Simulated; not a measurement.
# Ta4B8, PBE: a self-consistent calculation at fixed positions

Program: an electronic-structure code (development build), plane waves with its own PAW datasets. The cell is strained, with displaced atoms. It was generated, and needn't be a real material.

## Input

Lengths are in Å, energies in eV and positions fractional. Keys for the starting density, mixing and convergence are left out.

```yaml
crystal:
  lattice:
    - [6.104861, -0.008393, -0.183334]
    - [-3.059699, 5.460351, -0.04096]
    - [-0.097236, -0.081224, 3.446377]
  atoms:
    - { symbol: Ta, position: [0.009147, 0.007954, 0.000453] }
    - { symbol: Ta, position: [0.007211, 0.501615, 0.000645] }
    - { symbol: Ta, position: [0.488289, 0.993155, 0.997409] }
    - { symbol: Ta, position: [0.499935, 0.499975, 0.996275] }
    - { symbol: B, position: [0.163497, 0.325715, 0.490919] }
    - { symbol: B, position: [0.167951, 0.832329, 0.503356] }
    - { symbol: B, position: [0.671125, 0.331073, 0.489966] }
    - { symbol: B, position: [0.666765, 0.833075, 0.503656] }
    - { symbol: B, position: [0.342291, 0.174652, 0.499432] }
    - { symbol: B, position: [0.333814, 0.661616, 0.490909] }
    - { symbol: B, position: [0.830443, 0.170159, 0.503116] }
    - { symbol: B, position: [0.83262, 0.669479, 0.488805] }
kpoints:
  mp_grid: { grid: [4, 4, 5], shift: [0.5, 0.0, 0.0] }
magnetization:
  spin_polarized: false
scf:
  occupations: { method: fermi_dirac }
  lower_state_search: "off"
hamiltonian:
  pseudopotentials: { kind: paw }
  xc: pbe
basis:
  ecutwfc: 420
```

## Result

- Free energy: -40983.4110 eV per cell, -3415.2843 eV per atom (its zero depends on the PAW datasets)
- Energy extrapolated to zero smearing: -40983.3316 eV per cell
- Valence electrons: 76
- k-points at the start of the run: 40
- Spin: not polarised

Electrons near each atom are the smooth valence density's integral over a sphere (radii in Å: Ta 1.40, B 1.15). The spheres may overlap, only waves up to 11 Å⁻¹ are summed, and the values aren't ionic charges.

| Atom | Electrons |
|---|---|
| Ta 1 | 11.48 |
| Ta 2 | 11.49 |
| Ta 3 | 11.50 |
| Ta 4 | 11.49 |
| B 5 | 3.41 |
| B 6 | 3.36 |
| B 7 | 3.41 |
| B 8 | 3.35 |
| B 9 | 3.41 |
| B 10 | 3.39 |
| B 11 | 3.39 |
| B 12 | 3.35 |

Long-wave Fourier components of the smooth valence density, as the integral over the cell of the density times exp(-iG·r), in electrons:

| h k l | d, Å | Re | Im |
|---|---|---|---|
| 0 1 0 | 5.452 | -0.09 | -0.14 |
| 1 -1 0 | 5.332 | -0.02 | 0.01 |
| 1 0 0 | 5.311 | -0.09 | -1.69 |
| 0 0 1 | 3.439 | 17.1 | -0.08 |
| 1 -2 0 | 3.128 | -0.01 | 0.06 |
| 1 1 0 | 3.115 | 0.03 | -1.08 |
| 2 -1 0 | 3.049 | -0.03 | 0.72 |
| 1 0 -1 | 2.990 | 0.06 | -0.99 |
| 0 1 -1 | 2.974 | 0.06 | -0.05 |
| 1 -1 -1 | 2.927 | 0.07 | -0.07 |
| 1 -1 1 | 2.854 | -0.02 | -0.02 |
| 0 1 1 | 2.848 | -0.01 | 0.30 |
| 1 0 1 | 2.794 | 0.05 | -1.47 |
| 0 2 0 | 2.726 | 17.9 | -0.21 |

This state isn't known to be the ground state.
